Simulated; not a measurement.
# K2Nd2S4, PBE: a self-consistent calculation at fixed positions

Program: an electronic-structure code (development build), plane waves with its own PAW datasets. The cell is strained, with displaced atoms. It was generated, and needn't be a real material.

## Input

Lengths are in Å, energies in eV and positions fractional. Keys for the starting density, mixing and convergence are left out.

```yaml
crystal:
  lattice:
    - [6.073605, 3.203878, 0.135832]
    - [-2.169451, 3.45488, -0.011812]
    - [-1.967533, 1.244285, 7.358605]
  atoms:
    - { symbol: K, position: [0.997039, 0.010981, 0.993007] }
    - { symbol: K, position: [0.491991, 0.4901, 0.003523] }
    - { symbol: Nd, position: [0.245538, 0.249059, 0.496623] }
    - { symbol: Nd, position: [0.756156, 0.74602, 0.492811] }
    - { symbol: S, position: [0.130237, 0.639297, 0.716967] }
    - { symbol: S, position: [0.615156, 0.172409, 0.714394] }
    - { symbol: S, position: [0.383393, 0.866738, 0.289822] }
    - { symbol: S, position: [0.885184, 0.351541, 0.291307] }
kpoints:
  mp_grid: { grid: [3, 5, 3], shift: [0.5, 0.5, 0.0] }
magnetization:
  spin_polarized: false
scf:
  occupations: { method: fermi_dirac }
  lower_state_search: "off"
hamiltonian:
  pseudopotentials: { kind: paw }
  xc: pbe
basis:
  ecutwfc: 420
```

## Result

- Free energy: -21356.8399 eV per cell, -2669.6050 eV per atom (its zero depends on the PAW datasets)
- Energy extrapolated to zero smearing: -21356.2290 eV per cell
- Valence electrons: 70
- k-points at the start of the run: 23
- Spin: not polarised

Electrons near each atom are the smooth valence density's integral over a sphere (radii in Å: K 1.40, Nd 1.40, S 1.32). The spheres may overlap, only waves up to 11 Å⁻¹ are summed, and the values aren't ionic charges.

| Atom | Electrons |
|---|---|
| K 1 | 7.87 |
| K 2 | 7.88 |
| Nd 3 | 11.55 |
| Nd 4 | 11.54 |
| S 5 | 5.39 |
| S 6 | 5.36 |
| S 7 | 5.39 |
| S 8 | 5.42 |

Long-wave Fourier components of the smooth valence density, as its integral over the cell times exp(-iG·r), in electrons:

| h k l | d, Å | Re | Im |
|---|---|---|---|
| 0 0 1 | 7.383 | -13.2 | -0.49 |
| 1 0 0 | 6.803 | 0.46 | -0.66 |
| 1 0 -1 | 5.319 | -1.14 | -0.34 |
| 1 0 1 | 4.737 | -0.11 | -0.08 |
| 0 1 0 | 3.925 | -0.56 | -1.50 |
| 0 1 1 | 3.918 | 0.65 | -1.11 |
| 0 0 2 | 3.692 | 15.2 | 1.87 |
| 1 -1 -1 | 3.558 | -3.37 | 1.14 |
| 1 -1 0 | 3.463 | 13.6 | -0.22 |
| 1 0 -2 | 3.414 | 1.11 | -0.92 |
| 2 0 0 | 3.401 | -2.82 | 0.92 |
| 1 1 0 | 3.340 | -2.24 | 0.07 |
| 1 1 1 | 3.253 | 13.1 | 2.18 |
| 2 0 -1 | 3.235 | 13.1 | 0.29 |

This state isn't known to be the ground state.
